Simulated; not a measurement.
# MgS2, PBE: a self-consistent calculation at fixed positions

Program: an electronic-structure code (development build), plane waves with its own PAW datasets. The cell is a known structure type with other elements put in, then strained and with its atoms displaced. It was generated, and needn't be a real material.

## Input

Lengths are in Å, energies in eV and positions fractional. Keys for the starting density, mixing and convergence are left out.

```yaml
crystal:
  lattice:
    - [3.117739, -0.059708, -0.016212]
    - [-1.610578, 2.708653, 0.020357]
    - [-1.607369, 0.950067, 6.288306]
  atoms:
    - { symbol: Mg, position: [0.069384, 0.024796, 0.025145] }
    - { symbol: S, position: [0.758771, 0.230564, 0.25051] }
    - { symbol: S, position: [0.274683, 0.760124, 0.744264] }
kpoints:
  mp_grid: { grid: [7, 7, 3], shift: [0.0, 0.5, 0.0] }
magnetization:
  spin_polarized: false
scf:
  occupations: { method: gaussian, width: 0.0993 }
  lower_state_search: "off"
hamiltonian:
  pseudopotentials: { kind: paw }
  xc: pbe
basis:
  ecutwfc: 420
```

## Result

- Free energy: -3727.8501 eV per cell, -1242.6167 eV per atom (its zero depends on the PAW datasets)
- Energy extrapolated to zero smearing: -3727.8455 eV per cell
- Valence electrons: 22
- k-points at the start of the run: 74
- Spin: not polarised

Electrons near each atom are the smooth valence density's integral over a sphere (radii in Å: Mg 1.40, S 1.32). The spheres may overlap, only waves up to 11 Å⁻¹ are summed, and the values aren't ionic charges.

| Atom | Electrons |
|---|---|
| Mg 1 | 9.78 |
| S 2 | 5.34 |
| S 3 | 5.11 |

Long-wave Fourier components of the smooth valence density, as its integral over the cell times exp(-iG·r), in electrons:

| h k l | d, Å | Re | Im |
|---|---|---|---|
| 0 0 1 | 6.276 | 8.65 | -1.46 |
| 0 0 2 | 3.138 | 1.46 | -2.47 |
| 1 -1 -1 | 2.716 | 6.63 | -0.85 |
| 0 1 0 | 2.647 | 7.00 | -1.09 |
| 1 0 0 | 2.622 | 5.82 | -2.78 |
| 1 -1 0 | 2.621 | 2.45 | -1.33 |
| 0 1 1 | 2.581 | 2.42 | -2.26 |
| 1 0 -1 | 2.553 | 2.56 | -1.36 |
| 1 -1 -2 | 2.381 | 9.39 | -0.29 |
| 0 1 -1 | 2.318 | 9.13 | 0.05 |
| 1 0 1 | 2.305 | 7.96 | -3.72 |
| 1 -1 1 | 2.201 | 5.53 | -2.57 |
| 0 1 2 | 2.191 | 5.16 | -2.77 |
| 1 0 -2 | 2.171 | 6.09 | -0.77 |

This state isn't known to be the ground state.
